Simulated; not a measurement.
# Zr2Fe4, revPBE: a self-consistent calculation at fixed positions

Program: an electronic-structure code (development build), plane waves with its own PAW datasets. The cell is a known structure type with other elements put in, at an estimated volume. It was generated, and needn't be a real material.

## Input

Lengths are in Å, energies in eV and positions fractional. Keys for the starting density, mixing and convergence are left out.

```yaml
crystal:
  lattice:
    - [0.0, 3.408209, 3.408209]
    - [3.408209, 0.0, 3.408209]
    - [3.408209, 3.408209, 0.0]
  atoms:
    - { symbol: Zr, position: [0.0, 0.0, 0.0] }
    - { symbol: Zr, position: [0.25, 0.25, 0.25] }
    - { symbol: Fe, position: [0.625, 0.625, 0.625] }
    - { symbol: Fe, position: [0.125, 0.625, 0.625] }
    - { symbol: Fe, position: [0.625, 0.625, 0.125] }
    - { symbol: Fe, position: [0.625, 0.125, 0.625] }
kpoints:
  mp_grid: { grid: [5, 5, 5], shift: [0.0, 0.0, 0.0] }
magnetization:
  spin_polarized: false
scf:
  occupations: { method: fermi_dirac, width: 0.0238 }
  lower_state_search: "off"
hamiltonian:
  pseudopotentials: { kind: paw }
  xc: revpbe
basis:
  ecutwfc: 420
```

## Result

- Free energy: -26313.6874 eV per cell, -4385.6146 eV per atom (its zero depends on the PAW datasets)
- Energy extrapolated to zero smearing: -26313.6791 eV per cell
- Valence electrons: 88
- k-points at the start of the run: 10
- Spin: not polarised

Electrons near each atom are the smooth valence density's integral over a sphere (radii in Å: Zr 1.40, Fe 1.40). The spheres may overlap, only waves up to 11 Å⁻¹ are summed, and the values aren't ionic charges.

| Atom | Electrons |
|---|---|
| Zr 1 | 10.34 |
| Zr 2 | 10.34 |
| Fe 3 | 16.28 |
| Fe 4 | 16.28 |
| Fe 5 | 16.28 |
| Fe 6 | 16.28 |

Long-wave Fourier components of the smooth valence density, as its integral over the cell times exp(-iG·r), in electrons:

| h k l | d, Å | Re | Im |
|---|---|---|---|
| 0 0 1 | 3.936 | -10.7 | 10.7 |
| 0 1 0 | 3.936 | -10.7 | 10.7 |
| 1 0 0 | 3.936 | -10.7 | 10.7 |
| 1 1 1 | 3.936 | -10.7 | -10.7 |
| 0 1 -1 | 2.410 | 8.73 | 0.00 |
| 1 0 -1 | 2.410 | 8.73 | 0.00 |
| 1 1 2 | 2.410 | 8.73 | 0.00 |
| 1 2 1 | 2.410 | 8.73 | 0.00 |
| 1 -1 0 | 2.410 | 8.73 | 0.00 |
| 2 1 1 | 2.410 | 8.73 | 0.00 |
| 0 1 2 | 2.055 | 15.5 | 15.5 |
| 0 2 1 | 2.055 | 15.5 | 15.5 |
| 1 0 2 | 2.055 | 15.5 | 15.5 |
| 1 1 -1 | 2.055 | 15.5 | -15.5 |

This state isn't known to be the ground state.
